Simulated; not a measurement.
# W2BiCuO8, a composed functional: a self-consistent calculation at fixed positions

Program: an electronic-structure code (development build), plane waves with its own PAW datasets. The cell is a slab in vacuum. It was generated, and needn't be a real material.

## Input

Lengths are in Å, energies in eV and positions fractional. Keys for the starting density, mixing and convergence are left out.

```yaml
crystal:
  lattice:
    - [5.091531, 0.0, 0.0]
    - [-0.162774, 6.088807, 0.0]
    - [0.0, 0.0, 20.96358622]
  atoms:
    - { symbol: W, position: [0.090455, 0.815776, 0.53345199] }
    - { symbol: W, position: [0.593407, 0.155938, 0.52632245] }
    - { symbol: Bi, position: [0.581607, 0.65978, 0.40551933] }
    - { symbol: Cu, position: [0.089718, 0.162016, 0.40546498] }
    - { symbol: O, position: [0.78361, 0.858899, 0.57960663] }
    - { symbol: O, position: [0.189099, 0.63026, 0.59453502] }
    - { symbol: O, position: [0.922306, 0.647338, 0.47440771] }
    - { symbol: O, position: [0.897231, 0.054203, 0.47950986] }
    - { symbol: O, position: [0.45912, 0.357417, 0.47480361] }
    - { symbol: O, position: [0.698015, 0.345763, 0.58646764] }
    - { symbol: O, position: [0.392206, 0.888411, 0.48363442] }
    - { symbol: O, position: [0.282935, 0.076851, 0.57994574] }
kpoints:
  mp_grid: { grid: [4, 3, 1], shift: [0.5, 0.0, 0.0] }
magnetization:
  spin_polarized: false
scf:
  occupations: { method: gaussian, width: 0.0991 }
  lower_state_search: "off"
hamiltonian:
  pseudopotentials: { kind: paw }
  xc: { exchange: { b88: 0.71, rpw86: 0.29 }, correlation: pbe }
efield:
  axis: 3
  dipole_correction: true
basis:
  ecutwfc: 420
```

## Result

- Free energy: -44510.4715 eV per cell, -3709.2060 eV per atom (its zero depends on the PAW datasets)
- Energy extrapolated to zero smearing: -44510.4649 eV per cell
- Valence electrons: 110
- k-points at the start of the run: 6
- Spin: not polarised

Electrons near each atom are the smooth valence density's integral over a sphere (radii in Å: W 1.40, Bi 1.40, Cu 1.40, O 0.95). The spheres may overlap, only waves up to 11 Å⁻¹ are summed, and the values aren't ionic charges.

| Atom | Electrons |
|---|---|
| W 1 | 13.77 |
| W 2 | 13.45 |
| Bi 3 | 12.53 |
| Cu 4 | 18.16 |
| O 5 | 5.60 |
| O 6 | 5.57 |
| O 7 | 5.73 |
| O 8 | 5.77 |
| O 9 | 5.72 |
| O 10 | 5.58 |
| O 11 | 5.77 |
| O 12 | 5.60 |

Long-wave Fourier components of the smooth valence density, as the integral over the cell of the density times exp(-iG·r), in electrons:

| h k l | d, Å | Re | Im |
|---|---|---|---|
| 0 0 1 | 20.964 | -99.0 | -4.53 |
| 0 0 2 | 10.482 | 70.2 | 6.17 |
| 0 0 3 | 6.988 | -33.9 | -3.84 |
| 0 1 0 | 6.089 | 17.7 | -0.62 |
| 0 1 1 | 5.847 | -20.9 | 0.90 |
| 0 1 -1 | 5.847 | -13.2 | -0.42 |
| 0 1 2 | 5.265 | 21.4 | -0.88 |
| 0 1 -2 | 5.265 | 8.51 | 2.59 |
| 0 0 4 | 5.241 | 1.88 | -1.26 |
| 1 0 0 | 5.090 | 4.65 | -2.16 |
| 1 0 1 | 4.946 | -5.00 | -0.55 |
| 1 0 -1 | 4.946 | -2.44 | 3.46 |
| 0 1 3 | 4.591 | -18.7 | 0.97 |
| 0 1 -3 | 4.591 | -4.70 | -5.89 |

This state isn't known to be the ground state.
